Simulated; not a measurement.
# Ba4O8, a composed functional: a self-consistent calculation at fixed positions

Program: an electronic-structure code (development build), plane waves with its own PAW datasets. The cell is strained, with displaced atoms. It was generated, and needn't be a real material.

## Input

Lengths are in Å, energies in eV and positions fractional. Keys for the starting density, mixing and convergence are left out.

```yaml
crystal:
  lattice:
    - [-1.953959, 1.932218, 3.393901]
    - [5.681828, 1.932691, 3.293038]
    - [1.954432, 5.772351, -3.380057]
  atoms:
    - { symbol: Ba, position: [0.007665, 0.999455, 0.00281] }
    - { symbol: Ba, position: [0.482244, 0.49987, 0.993287] }
    - { symbol: Ba, position: [0.510696, 0.003511, 0.500816] }
    - { symbol: Ba, position: [0.018176, 0.486722, 0.504166] }
    - { symbol: O, position: [0.122938, 0.301997, 0.207937] }
    - { symbol: O, position: [0.591819, 0.786805, 0.206738] }
    - { symbol: O, position: [0.616726, 0.322952, 0.678874] }
    - { symbol: O, position: [0.097766, 0.81047, 0.678141] }
    - { symbol: O, position: [0.901945, 0.163591, 0.317941] }
    - { symbol: O, position: [0.381354, 0.70828, 0.300842] }
    - { symbol: O, position: [0.405853, 0.182218, 0.791046] }
    - { symbol: O, position: [0.919817, 0.69214, 0.819211] }
kpoints:
  mp_grid: { grid: [4, 3, 3], shift: [0.0, 0.5, 0.0] }
magnetization:
  spin_polarized: false
scf:
  occupations: { method: fermi_dirac }
  lower_state_search: "off"
hamiltonian:
  pseudopotentials: { kind: paw }
  xc: { exchange: r2scan, correlation: pbe }
basis:
  ecutwfc: 500
```

## Result

- Free energy: -28407.4364 eV per cell, -2367.2864 eV per atom (its zero depends on the PAW datasets)
- Energy extrapolated to zero smearing: -28407.4364 eV per cell
- Valence electrons: 88
- k-points at the start of the run: 19
- Spin: not polarised

Electrons near each atom are the smooth valence density's integral over a sphere (radii in Å: Ba 1.40, O 0.95). The spheres may overlap, only waves up to 11 Å⁻¹ are summed, and the values aren't ionic charges.

| Atom | Electrons |
|---|---|
| Ba 1 | 7.39 |
| Ba 2 | 7.39 |
| Ba 3 | 7.43 |
| Ba 4 | 7.41 |
| O 5 | 5.61 |
| O 6 | 6.01 |
| O 7 | 5.63 |
| O 8 | 5.69 |
| O 9 | 5.61 |
| O 10 | 6.01 |
| O 11 | 5.63 |
| O 12 | 5.70 |

Long-wave Fourier components of the smooth valence density, as its integral over the cell times exp(-iG·r), in electrons:

| h k l | d, Å | Re | Im |
|---|---|---|---|
| 0 0 1 | 6.676 | -2.31 | -0.24 |
| 0 1 0 | 6.565 | 0.93 | 0.35 |
| 0 1 1 | 5.423 | -0.02 | 0.67 |
| 1 0 0 | 4.267 | 0.47 | -2.40 |
| 0 1 -1 | 4.178 | -1.81 | 2.78 |
| 1 0 -1 | 3.913 | 1.19 | -1.10 |
| 1 1 0 | 3.883 | 1.47 | 1.06 |
| 1 1 -1 | 3.364 | 23.0 | -0.01 |
| 1 -1 -1 | 3.358 | -13.8 | 1.02 |
| 1 1 1 | 3.348 | -13.1 | -0.08 |
| 1 0 1 | 3.344 | -1.22 | -0.18 |
| 0 1 2 | 3.339 | -1.27 | 0.23 |
| 0 0 2 | 3.338 | -11.5 | 0.04 |
| 1 -1 0 | 3.335 | 0.17 | 0.37 |

This state isn't known to be the ground state.
